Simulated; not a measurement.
# Bi2Be2Br2S4, B3LYP: a self-consistent calculation at fixed positions

Program: an electronic-structure code (development build), plane waves with its own PAW datasets. The cell is a known structure type with other elements put in, at an estimated volume. It was generated, and needn't be a real material.

## Input

Lengths are in Å, energies in eV and positions fractional. Keys for the starting density, mixing and convergence are left out.

```yaml
crystal:
  lattice:
    - [0.0, 3.821921, 0.0]
    - [6.181091, -1.910961, 0.0]
    - [0.170491, 0.0, -9.128343]
  atoms:
    - { symbol: Bi, position: [0.28313, 0.56626, 0.30409] }
    - { symbol: Bi, position: [0.71687, 0.43374, 0.69591] }
    - { symbol: Be, position: [0.0, 0.0, 0.5] }
    - { symbol: Be, position: [0.0, 0.0, 0.0] }
    - { symbol: Br, position: [0.63792, 0.27584, 0.0724] }
    - { symbol: Br, position: [0.36208, 0.72416, 0.9276] }
    - { symbol: S, position: [0.9196, 0.8392, 0.2559] }
    - { symbol: S, position: [0.0804, 0.1608, 0.7441] }
    - { symbol: S, position: [0.3567, 0.7134, 0.5534] }
    - { symbol: S, position: [0.6433, 0.2866, 0.4466] }
kpoints:
  mp_grid: { grid: [4, 2, 1], shift: [0, 0, 0] }
magnetization:
  spin_polarized: false
scf:
  occupations: { method: fermi_dirac }
hamiltonian:
  pseudopotentials: { kind: paw }
  xc: b3lyp
basis:
  ecutwfc: 420
```

## Result

The hybrid ran on the mesh above. Its free energy and density were then corrected to a 5×3×2 mesh, by adding the change that a BLYP run showed between the two meshes.

- Free energy: -34229.3297 eV per cell, -3422.9330 eV per atom (its zero depends on the PAW datasets)
- Valence electrons: 72
- k-points at the start of the run: 6
- Spin: not polarised

Electrons near each atom are the smooth valence density's integral over a sphere (radii in Å: Bi 1.40, Be 1.31, Br 1.40, S 1.32). The spheres may overlap, only waves up to 11 Å⁻¹ are summed, and the values aren't ionic charges.

| Atom | Electrons |
|---|---|
| Bi 1 | 12.80 |
| Bi 2 | 12.80 |
| Be 3 | 1.23 |
| Be 4 | 1.17 |
| Br 5 | 6.10 |
| Br 6 | 6.10 |
| S 7 | 5.40 |
| S 8 | 5.40 |
| S 9 | 5.42 |
| S 10 | 5.42 |

Long-wave Fourier components of the smooth valence density, as its integral over the cell times exp(-iG·r), in electrons:

| h k l | d, Å | Re | Im |
|---|---|---|---|
| 0 0 1 | 9.128 | -8.48 | 0.00 |
| 0 1 0 | 6.180 | -18.9 | 0.00 |
| 0 1 1 | 5.162 | 16.4 | 0.00 |
| 0 1 -1 | 5.074 | -1.77 | 0.00 |
| 0 0 2 | 4.564 | -10.8 | 0.00 |
| 0 1 2 | 3.705 | 1.85 | 0.00 |
| 1 0 0 | 3.651 | -5.88 | 0.00 |
| 1 -1 0 | 3.651 | -5.87 | 0.00 |
| 0 1 -2 | 3.639 | 15.8 | 0.00 |
| 1 0 1 | 3.397 | -8.58 | 0.00 |
| 1 -1 -1 | 3.397 | -8.58 | 0.00 |
| 1 -1 1 | 3.384 | 9.78 | 0.00 |
| 1 0 -1 | 3.384 | 9.77 | 0.00 |
| 0 2 0 | 3.090 | -1.51 | 0.00 |

This state isn't known to be the ground state.
